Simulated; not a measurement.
# Lu4Pt6Sn4, r2SCAN: a self-consistent calculation at fixed positions

Program: an electronic-structure code (development build), plane waves with its own PAW datasets. The cell is a known structure type with other elements put in, then strained and with its atoms displaced. It was generated, and needn't be a real material.

## Input

Lengths are in Å, energies in eV and positions fractional. Keys for the starting density, mixing and convergence are left out.

```yaml
crystal:
  lattice:
    - [4.618447, 0.008404, 0.018671]
    - [-2.301945, 4.017811, -0.009469]
    - [-2.245587, 1.335962, 15.158206]
  atoms:
    - { symbol: Lu, position: [0.404387, 0.579376, 0.267388] }
    - { symbol: Lu, position: [0.591656, 0.443334, 0.723978] }
    - { symbol: Lu, position: [0.488045, 0.503819, 0.499793] }
    - { symbol: Lu, position: [0.996628, 0.998989, 0.999432] }
    - { symbol: Pt, position: [0.076172, 0.921066, 0.189138] }
    - { symbol: Pt, position: [0.940787, 0.077245, 0.805022] }
    - { symbol: Pt, position: [0.20785, 0.79463, 0.606089] }
    - { symbol: Pt, position: [0.801887, 0.192802, 0.394249] }
    - { symbol: Pt, position: [0.36917, 0.652153, 0.069537] }
    - { symbol: Pt, position: [0.642923, 0.34697, 0.926298] }
    - { symbol: Sn, position: [0.114796, 0.874391, 0.370145] }
    - { symbol: Sn, position: [0.897979, 0.120261, 0.622619] }
    - { symbol: Sn, position: [0.286379, 0.685781, 0.876405] }
    - { symbol: Sn, position: [0.680627, 0.277729, 0.13077] }
kpoints:
  mp_grid: { grid: [5, 5, 2], shift: [0.0, 0.0, 0.5] }
magnetization:
  spin_polarized: false
scf:
  occupations: { method: fermi_dirac }
  lower_state_search: "off"
hamiltonian:
  pseudopotentials: { kind: paw }
  xc: r2scan
basis:
  ecutwfc: 500
```

## Result

- Free energy: -158364.2003 eV per cell, -11311.7286 eV per atom (its zero depends on the PAW datasets)
- Energy extrapolated to zero smearing: -158364.1166 eV per cell
- Valence electrons: 264
- k-points at the start of the run: 25
- Spin: not polarised

Electrons near each atom are the smooth valence density's integral over a sphere (radii in Å: Lu 1.40, Pt 1.40, Sn 1.40). The spheres may overlap, only waves up to 11 Å⁻¹ are summed, and the values aren't ionic charges.

| Atom | Electrons |
|---|---|
| Lu 1 | 22.88 |
| Lu 2 | 22.84 |
| Lu 3 | 22.77 |
| Lu 4 | 23.04 |
| Pt 5 | 17.17 |
| Pt 6 | 17.09 |
| Pt 7 | 17.10 |
| Pt 8 | 17.07 |
| Pt 9 | 17.11 |
| Pt 10 | 17.09 |
| Sn 11 | 12.49 |
| Sn 12 | 12.52 |
| Sn 13 | 12.33 |
| Sn 14 | 12.34 |

Long-wave Fourier components of the smooth valence density, as its integral over the cell times exp(-iG·r), in electrons:

| h k l | d, Å | Re | Im |
|---|---|---|---|
| 0 0 1 | 15.167 | 9.77 | -0.31 |
| 0 0 2 | 7.584 | 4.44 | -2.56 |
| 0 0 3 | 5.056 | 9.20 | 2.50 |
| 0 1 0 | 4.006 | -10.2 | 3.19 |
| 1 0 0 | 3.998 | -8.76 | -3.67 |
| 1 -1 -1 | 3.981 | -10.1 | -6.39 |
| 0 1 1 | 3.961 | 36.2 | -3.25 |
| 1 0 -1 | 3.946 | 35.6 | -1.08 |
| 1 -1 0 | 3.943 | 33.8 | 4.89 |
| 0 1 -1 | 3.792 | 0.21 | 2.69 |
| 0 0 4 | 3.792 | 6.79 | 3.95 |
| 1 0 1 | 3.791 | -5.10 | 2.71 |
| 1 -1 -2 | 3.764 | 7.93 | 4.83 |
| 0 1 2 | 3.679 | 21.7 | -1.12 |

This state isn't known to be the ground state.
